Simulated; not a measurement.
# Ca6Ge6, PBE: a self-consistent calculation at fixed positions

Program: an electronic-structure code (development build), plane waves with its own PAW datasets. The cell is disordered. It was generated, and needn't be a real material.

## Input

Lengths are in Å, energies in eV and positions fractional. Keys for the starting density, mixing and convergence are left out.

```yaml
crystal:
  lattice:
    - [6.264842, 0.794332, -0.985408]
    - [-1.39955, 6.708552, -1.820588]
    - [-0.394826, 0.488338, 6.946566]
  atoms:
    - { symbol: Ca, position: [0.446534, 0.726057, 0.931416] }
    - { symbol: Ca, position: [0.376591, 0.27758, 0.952292] }
    - { symbol: Ca, position: [0.875457, 0.42755, 0.068628] }
    - { symbol: Ge, position: [0.054301, 0.768913, 0.46923] }
    - { symbol: Ge, position: [0.004344, 0.595116, 0.756365] }
    - { symbol: Ge, position: [0.068096, 0.956607, 0.886575] }
    - { symbol: Ge, position: [0.181114, 0.115854, 0.27127] }
    - { symbol: Ge, position: [0.292563, 0.555673, 0.286164] }
    - { symbol: Ge, position: [0.668042, 0.68339, 0.334557] }
    - { symbol: Ca, position: [0.470505, 0.963763, 0.582897] }
    - { symbol: Ca, position: [0.722534, 0.072982, 0.254997] }
    - { symbol: Ca, position: [0.584781, 0.408836, 0.58607] }
kpoints:
  mp_grid: { grid: [3, 3, 3], shift: [0.0, 0.0, 0.0] }
magnetization:
  spin_polarized: false
scf:
  occupations: { method: fermi_dirac }
  lower_state_search: "off"
hamiltonian:
  pseudopotentials: { kind: paw }
  xc: pbe
basis:
  ecutwfc: 420
```

## Result

- Free energy: -36670.1903 eV per cell, -3055.8492 eV per atom (its zero depends on the PAW datasets)
- Energy extrapolated to zero smearing: -36670.0568 eV per cell
- Valence electrons: 144
- k-points at the start of the run: 14
- Spin: not polarised

Electrons near each atom are the smooth valence density's integral over a sphere (radii in Å: Ca 1.40, Ge 1.40). The spheres may overlap, only waves up to 11 Å⁻¹ are summed, and the values aren't ionic charges.

| Atom | Electrons |
|---|---|
| Ca 1 | 8.56 |
| Ca 2 | 8.57 |
| Ca 3 | 8.55 |
| Ge 4 | 12.97 |
| Ge 5 | 12.93 |
| Ge 6 | 12.83 |
| Ge 7 | 12.81 |
| Ge 8 | 13.01 |
| Ge 9 | 13.15 |
| Ca 10 | 8.56 |
| Ca 11 | 8.51 |
| Ca 12 | 8.58 |

Long-wave Fourier components of the smooth valence density, as its integral over the cell times exp(-iG·r), in electrons:

| h k l | d, Å | Re | Im |
|---|---|---|---|
| 0 1 0 | 6.958 | -6.13 | 20.8 |
| 0 0 1 | 6.710 | -4.67 | -14.9 |
| 1 0 0 | 6.244 | 6.97 | -14.3 |
| 0 1 -1 | 5.364 | 6.47 | -15.1 |
| 1 0 -1 | 5.142 | 5.23 | -13.5 |
| 1 -1 0 | 4.830 | 7.26 | -17.2 |
| 1 1 0 | 4.484 | 3.09 | 1.28 |
| 0 1 1 | 4.428 | -4.04 | -15.7 |
| 1 1 -1 | 4.311 | 9.38 | -10.8 |
| 1 0 1 | 4.156 | 6.02 | 2.05 |
| 1 -1 -1 | 3.979 | -18.7 | 23.8 |
| 1 -1 1 | 3.863 | 24.9 | -8.56 |
| 0 2 0 | 3.479 | 9.12 | -18.2 |
| 0 2 -1 | 3.360 | 27.2 | 2.35 |

This state isn't known to be the ground state.
